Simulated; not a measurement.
# Mo2N2, PBE +U: a self-consistent calculation at fixed positions

Program: an electronic-structure code (development build), plane waves with its own PAW datasets. The cell is a known structure type with other elements put in, at an estimated volume. It was generated, and needn't be a real material.

## Input

Lengths are in Å, energies in eV and positions fractional. Keys for the starting density, mixing and convergence are left out.

```yaml
crystal:
  lattice:
    - [4.44860724, 2.22430362, 2.22430362]
    - [2.22430362, 4.44860724, 2.22430362]
    - [2.22430362, 2.22430362, 4.44860724]
  symmetry: { detect: false, time_reversal: true }
  atoms:
    - { symbol: Mo, position: [0.0, 0.0, 0.0], spin: 3.0 }
    - { symbol: Mo, position: [0.5, 0.5, 0.5], spin: 3.0 }
    - { symbol: "N", position: [0.25, 0.25, 0.25] }
    - { symbol: "N", position: [0.75, 0.75, 0.75] }
kpoints:
  mp_grid: { grid: [7, 7, 7], shift: [0.0, 0.0, 0.0] }
magnetization:
  spin_polarized: true
scf:
  occupations: { method: fermi_dirac }
hamiltonian:
  pseudopotentials: { kind: paw }
  xc: pbe
  hubbard:
    projectors: all-electron-ortho-atomic
    sites: [{ species: Mo, l: d, u_eff: 2.37 }]
basis:
  ecutwfc: 420
```

## Result

- Free energy: -10674.8756 eV per cell, -2668.7189 eV per atom (its zero depends on the PAW datasets)
- Energy extrapolated to zero smearing: -10674.8603 eV per cell
- Valence electrons: 38
- k-points at the start of the run: 172
- Spin: collinear
- Total spin moment of the cell: about 0.0 μB

Electrons near each atom are the smooth valence density's integral over a sphere (radii in Å: Mo 1.40, N 1.02). The spheres may overlap, only waves up to 11 Å⁻¹ are summed, and the values aren't ionic charges. The spin moments are the program's own, from other spheres that don't overlap.

| Atom | Electrons | Spin moment, μB |
|---|---|---|
| Mo 1 | 12.77 | 1.59 |
| Mo 2 | 12.77 | -1.59 |
| N 3 | 5.00 | 0.00 |
| N 4 | 5.00 | 0.00 |

Long-wave Fourier components of the smooth valence density, as the integral over the cell of the density times exp(-iG·r), in electrons:

| h k l | d, Å | Re | Im |
|---|---|---|---|
| 2 2 2 | 2.568 | 7.08 | 0.00 |
| 1 1 0 | 2.568 | 6.97 | 0.00 |
| 0 1 1 | 2.568 | 6.97 | 0.00 |
| 1 0 1 | 2.568 | 6.97 | 0.00 |
| 2 1 1 | 2.224 | 15.4 | 0.00 |
| 1 1 2 | 2.224 | 15.4 | 0.00 |
| 1 2 1 | 2.224 | 15.4 | 0.00 |
| 3 2 3 | 1.573 | 7.55 | 0.00 |
| 3 3 2 | 1.573 | 7.55 | 0.00 |
| 2 3 3 | 1.573 | 7.55 | 0.00 |
| 1 0 -1 | 1.573 | 7.48 | 0.00 |
| 1 -1 0 | 1.573 | 7.48 | 0.00 |
| 0 1 -1 | 1.573 | 7.48 | 0.00 |
| 3 1 2 | 1.341 | 1.55 | 0.00 |

This state isn't known to be the ground state.
